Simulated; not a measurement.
# Co8B2Eu2, PBE: a self-consistent calculation at fixed positions

Program: an electronic-structure code (development build), plane waves with its own PAW datasets. The cell is a known structure type with other elements put in, then strained and with its atoms displaced. It was generated, and needn't be a real material.

## Input

Lengths are in Å, energies in eV and positions fractional. Keys for the starting density, mixing and convergence are left out.

```yaml
crystal:
  lattice:
    - [5.021276, -0.000889, 0.003358]
    - [-2.511408, 4.35859, 0.004518]
    - [0.00465, 0.00991, 6.957615]
  atoms:
    - { symbol: Co, position: [0.337449, 0.671572, 0.989884] }
    - { symbol: Co, position: [0.628595, 0.316155, 0.013336] }
    - { symbol: B, position: [0.296266, 0.696655, 0.476524] }
    - { symbol: B, position: [0.733545, 0.348166, 0.518798] }
    - { symbol: Co, position: [0.520038, 0.999198, 0.273292] }
    - { symbol: Co, position: [0.472906, 0.485479, 0.228415] }
    - { symbol: Co, position: [0.032151, 0.498119, 0.272327] }
    - { symbol: Co, position: [0.029906, 0.528793, 0.719459] }
    - { symbol: Co, position: [0.494445, 0.495601, 0.707432] }
    - { symbol: Co, position: [0.511263, 0.061992, 0.716778] }
    - { symbol: Eu, position: [0.020809, 0.947028, 0.498344] }
    - { symbol: Eu, position: [0.018271, 0.054775, 0.991392] }
kpoints:
  mp_grid: { grid: [4, 4, 3], shift: [0.5, 0.0, 0.0] }
magnetization:
  spin_polarized: false
scf:
  occupations: { method: fermi_dirac }
  lower_state_search: "off"
hamiltonian:
  pseudopotentials: { kind: paw }
  xc: pbe
basis:
  ecutwfc: 420
```

## Result

- Free energy: -58840.4542 eV per cell, -4903.3712 eV per atom (its zero depends on the PAW datasets)
- Energy extrapolated to zero smearing: -58839.5039 eV per cell
- Valence electrons: 176
- k-points at the start of the run: 24
- Spin: not polarised

Electrons near each atom are the smooth valence density's integral over a sphere (radii in Å: Co 1.39, B 1.15, Eu 1.40). The spheres may overlap, only waves up to 11 Å⁻¹ are summed, and the values aren't ionic charges.

| Atom | Electrons |
|---|---|
| Co 1 | 17.05 |
| Co 2 | 17.15 |
| B 3 | 3.20 |
| B 4 | 3.10 |
| Co 5 | 17.13 |
| Co 6 | 17.26 |
| Co 7 | 17.29 |
| Co 8 | 17.30 |
| Co 9 | 16.97 |
| Co 10 | 17.22 |
| Eu 11 | 15.07 |
| Eu 12 | 14.91 |

Long-wave Fourier components of the smooth valence density, as its integral over the cell times exp(-iG·r), in electrons:

| h k l | d, Å | Re | Im |
|---|---|---|---|
| 0 0 1 | 6.958 | 13.7 | -0.47 |
| 0 1 0 | 4.358 | -21.0 | -5.11 |
| 1 -1 0 | 4.352 | -20.8 | -2.04 |
| 1 0 0 | 4.350 | -22.9 | -10.7 |
| 0 1 1 | 3.698 | -8.30 | -7.77 |
| 1 0 1 | 3.693 | -14.1 | -0.41 |
| 1 -1 -1 | 3.690 | -9.17 | 6.58 |
| 1 -1 1 | 3.689 | 7.11 | 8.14 |
| 0 1 -1 | 3.689 | -9.48 | -7.64 |
| 1 0 -1 | 3.684 | -13.7 | -2.51 |
| 0 0 2 | 3.479 | -23.7 | -12.5 |
| 0 1 2 | 2.723 | 22.6 | 13.9 |
| 1 0 2 | 2.720 | 26.7 | 12.0 |
| 1 -1 -2 | 2.718 | 32.3 | 1.61 |

This state isn't known to be the ground state.
